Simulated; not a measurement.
# TmSi2Ru2, PBEsol: a self-consistent calculation at fixed positions

Program: an electronic-structure code (development build), plane waves with its own PAW datasets. The cell is strained, with displaced atoms. It was generated, and needn't be a real material.

## Input

Lengths are in Å, energies in eV and positions fractional. Keys for the starting density, mixing and convergence are left out.

```yaml
crystal:
  lattice:
    - [0.01404, 4.140455, -0.011557]
    - [4.154218, 0.01404, 0.019902]
    - [2.061383, 2.090456, -4.654465]
  atoms:
    - { symbol: Tm, position: [0.014725, 0.992969, 0.980799] }
    - { symbol: Si, position: [0.337369, 0.396771, 0.261534] }
    - { symbol: Si, position: [0.63113, 0.618108, 0.759431] }
    - { symbol: Ru, position: [0.731959, 0.277637, 0.499031] }
    - { symbol: Ru, position: [0.247417, 0.742191, 0.485363] }
kpoints:
  mp_grid: { grid: [5, 5, 4], shift: [0.5, 0.5, 0.5] }
magnetization:
  spin_polarized: false
scf:
  occupations: { method: fermi_dirac }
  lower_state_search: "off"
hamiltonian:
  pseudopotentials: { kind: paw }
  xc: pbesol
basis:
  ecutwfc: 420
```

## Result

- Free energy: -25674.8712 eV per cell, -5134.9742 eV per atom (its zero depends on the PAW datasets)
- Energy extrapolated to zero smearing: -25674.6453 eV per cell
- Valence electrons: 63
- k-points at the start of the run: 50
- Spin: not polarised

Electrons near each atom are the smooth valence density's integral over a sphere (radii in Å: Tm 1.40, Si 1.40, Ru 1.40). The spheres may overlap, only waves up to 11 Å⁻¹ are summed, and the values aren't ionic charges.

| Atom | Electrons |
|---|---|
| Tm 1 | 20.90 |
| Si 2 | 4.30 |
| Si 3 | 4.01 |
| Ru 4 | 15.54 |
| Ru 5 | 15.57 |

Long-wave Fourier components of the smooth valence density, as the integral over the cell of the density times exp(-iG·r), in electrons:

| h k l | d, Å | Re | Im |
|---|---|---|---|
| 0 0 1 | 4.658 | -6.74 | 1.04 |
| 0 1 0 | 3.808 | 12.3 | 1.09 |
| 1 0 1 | 3.792 | 14.9 | 0.41 |
| 0 1 1 | 3.780 | 18.8 | 3.14 |
| 1 0 0 | 3.776 | 14.3 | -1.94 |
| 1 1 1 | 2.942 | -1.28 | 0.10 |
| 1 -1 0 | 2.922 | -1.18 | -4.19 |
| 0 1 -1 | 2.499 | 15.8 | -1.19 |
| 1 0 2 | 2.491 | 15.1 | 2.15 |
| 1 1 0 | 2.491 | 29.7 | -0.60 |
| 1 -1 1 | 2.488 | 29.6 | 2.52 |
| 1 1 2 | 2.485 | 29.1 | 4.22 |
| 1 0 -1 | 2.478 | 15.9 | -2.77 |
| 0 1 2 | 2.476 | 11.0 | 3.65 |

This state isn't known to be the ground state. Spin polarisation was switched off, and a magnetic state may lie much lower.
